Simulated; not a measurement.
# Pt4Bi8Tl, PBE: a self-consistent calculation at fixed positions

Program: an electronic-structure code (development build), plane waves with its own PAW datasets. The cell is a crystal's, with a point defect. It was generated, and needn't be a real material.

## Input

Lengths are in Å, energies in eV and positions fractional. Keys for the starting density, mixing and convergence are left out.

```yaml
crystal:
  lattice:
    - [6.953667, -0.040766, 0.036711]
    - [-0.040766, 6.69191, 0.06509]
    - [0.036711, 0.06509, 6.934724]
  atoms:
    - { symbol: Pt, position: [0.992677, 0.002224, 0.991749] }
    - { symbol: Pt, position: [0.50608, 0.996415, 0.501587] }
    - { symbol: Pt, position: [0.496619, 0.502091, 0.008248] }
    - { symbol: Pt, position: [0.007626, 0.500134, 0.501694] }
    - { symbol: Bi, position: [0.361567, 0.372002, 0.369048] }
    - { symbol: Bi, position: [0.131865, 0.625151, 0.875857] }
    - { symbol: Bi, position: [0.878651, 0.130793, 0.626332] }
    - { symbol: Bi, position: [0.625848, 0.868843, 0.125666] }
    - { symbol: Bi, position: [0.622818, 0.625568, 0.632907] }
    - { symbol: Bi, position: [0.86155, 0.372328, 0.12607] }
    - { symbol: Bi, position: [0.123816, 0.873426, 0.369581] }
    - { symbol: Bi, position: [0.37459, 0.137155, 0.871697] }
    - { symbol: Tl, position: [0.178312, 0.21556, 0.146245] }
kpoints:
  mp_grid: { grid: [3, 3, 3], shift: [0.5, 0.5, 0.5] }
magnetization:
  spin_polarized: false
scf:
  occupations: { method: fermi_dirac }
  lower_state_search: "off"
hamiltonian:
  pseudopotentials: { kind: paw }
  xc: pbe
basis:
  ecutwfc: 420
```

## Result

- Free energy: -160700.5662 eV per cell, -12361.5820 eV per atom (its zero depends on the PAW datasets)
- Energy extrapolated to zero smearing: -160700.4639 eV per cell
- Valence electrons: 205
- k-points at the start of the run: 14
- Spin: not polarised

Electrons near each atom are the smooth valence density's integral over a sphere (radii in Å: Pt 1.40, Bi 1.40, Tl 1.40). The spheres may overlap, only waves up to 11 Å⁻¹ are summed, and the values aren't ionic charges.

| Atom | Electrons |
|---|---|
| Pt 1 | 17.41 |
| Pt 2 | 16.93 |
| Pt 3 | 17.07 |
| Pt 4 | 16.99 |
| Bi 5 | 13.25 |
| Bi 6 | 12.85 |
| Bi 7 | 12.86 |
| Bi 8 | 12.85 |
| Bi 9 | 12.81 |
| Bi 10 | 13.06 |
| Bi 11 | 12.93 |
| Bi 12 | 13.10 |
| Tl 13 | 12.61 |

Long-wave Fourier components of the smooth valence density, as its integral over the cell times exp(-iG·r), in electrons:

| h k l | d, Å | Re | Im |
|---|---|---|---|
| 1 0 0 | 6.953 | 4.69 | -10.5 |
| 0 0 1 | 6.934 | 7.71 | -8.72 |
| 0 1 0 | 6.691 | 1.26 | -11.4 |
| 1 0 1 | 4.936 | -6.02 | -6.66 |
| 1 0 -1 | 4.883 | 8.37 | -1.58 |
| 0 1 1 | 4.861 | -6.63 | -6.64 |
| 1 -1 0 | 4.851 | 10.8 | 5.93 |
| 1 1 0 | 4.792 | -7.11 | -4.55 |
| 0 1 -1 | 4.769 | 7.48 | -5.04 |
| 1 -1 -1 | 3.986 | 30.8 | 6.97 |
| 1 1 1 | 3.982 | 19.0 | 2.32 |
| 1 -1 1 | 3.962 | 32.7 | -6.45 |
| 1 1 -1 | 3.904 | 26.7 | -8.22 |
| 2 0 0 | 3.477 | 41.0 | -6.86 |

This state isn't known to be the ground state.
